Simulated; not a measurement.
# Fe6Al4Ge6, r2SCAN: a self-consistent calculation at fixed positions

Program: an electronic-structure code (development build), plane waves with its own PAW datasets. The cell is a known structure type with other elements put in, at an estimated volume. It was generated, and needn't be a real material.

## Input

Lengths are in Å, energies in eV and positions fractional. Keys for the starting density, mixing and convergence are left out.

```yaml
crystal:
  lattice:
    - [4.769965, 0.0, 0.0]
    - [-1.264227, 6.363266, 0.0]
    - [-2.109852, -1.965611, 7.129402]
  atoms:
    - { symbol: Fe, position: [0.0379, 0.29782, 0.41027] }
    - { symbol: Fe, position: [0.9621, 0.70218, 0.58973] }
    - { symbol: Fe, position: [0.13449, 0.31956, 0.05623] }
    - { symbol: Fe, position: [0.86551, 0.68044, 0.94377] }
    - { symbol: Fe, position: [0.36147, 0.02378, 0.22702] }
    - { symbol: Fe, position: [0.63853, 0.97622, 0.77298] }
    - { symbol: Al, position: [0.0633, 0.6522, 0.2757] }
    - { symbol: Al, position: [0.9367, 0.3478, 0.7243] }
    - { symbol: Al, position: [0.4058, 0.6734, 0.0383] }
    - { symbol: Al, position: [0.5942, 0.3266, 0.9617] }
    - { symbol: Ge, position: [0.2808, 0.0509, 0.5372] }
    - { symbol: Ge, position: [0.7192, 0.9491, 0.4628] }
    - { symbol: Ge, position: [0.5428, 0.4147, 0.3476] }
    - { symbol: Ge, position: [0.4572, 0.5853, 0.6524] }
    - { symbol: Ge, position: [0.8222, 0.0191, 0.1174] }
    - { symbol: Ge, position: [0.1778, 0.9809, 0.8826] }
kpoints:
  mp_grid: { grid: [4, 3, 3], shift: [0.0, 0.0, 0.0] }
magnetization:
  spin_polarized: false
scf:
  occupations: { method: fermi_dirac }
  lower_state_search: "off"
hamiltonian:
  pseudopotentials: { kind: paw }
  xc: r2scan
basis:
  ecutwfc: 500
```

## Result

- Free energy: -54894.3953 eV per cell, -3430.8997 eV per atom (its zero depends on the PAW datasets)
- Energy extrapolated to zero smearing: -54894.3458 eV per cell
- Valence electrons: 192
- k-points at the start of the run: 19
- Spin: not polarised

Electrons near each atom are the smooth valence density's integral over a sphere (radii in Å: Fe 1.40, Al 1.40, Ge 1.40). The spheres may overlap, only waves up to 11 Å⁻¹ are summed, and the values aren't ionic charges.

| Atom | Electrons |
|---|---|
| Fe 1 | 16.05 |
| Fe 2 | 16.05 |
| Fe 3 | 16.21 |
| Fe 4 | 16.21 |
| Fe 5 | 16.20 |
| Fe 6 | 16.20 |
| Al 7 | 2.21 |
| Al 8 | 2.21 |
| Al 9 | 2.44 |
| Al 10 | 2.44 |
| Ge 11 | 13.35 |
| Ge 12 | 13.35 |
| Ge 13 | 13.25 |
| Ge 14 | 13.25 |
| Ge 15 | 13.41 |
| Ge 16 | 13.41 |

Long-wave Fourier components of the smooth valence density, as its integral over the cell times exp(-iG·r), in electrons:

| h k l | d, Å | Re | Im |
|---|---|---|---|
| 0 0 1 | 7.129 | -10.0 | 0.00 |
| 0 1 0 | 6.134 | 30.8 | 0.00 |
| 0 1 -1 | 5.416 | 40.5 | 0.00 |
| 1 0 -1 | 4.466 | 22.4 | 0.00 |
| 1 0 0 | 4.424 | 10.7 | 0.00 |
| 1 -1 0 | 4.145 | 18.3 | 0.00 |
| 0 1 1 | 4.138 | -27.1 | 0.00 |
| 1 -1 -1 | 3.796 | -2.55 | 0.00 |
| 0 0 2 | 3.565 | 19.6 | 0.00 |
| 0 1 -2 | 3.514 | -19.7 | 0.00 |
| 1 1 -1 | 3.450 | 2.13 | 0.00 |
| 1 -1 1 | 3.403 | 8.31 | 0.00 |
| 1 0 -2 | 3.361 | 47.4 | 0.00 |
| 1 0 1 | 3.308 | 6.09 | 0.00 |

This state isn't known to be the ground state.
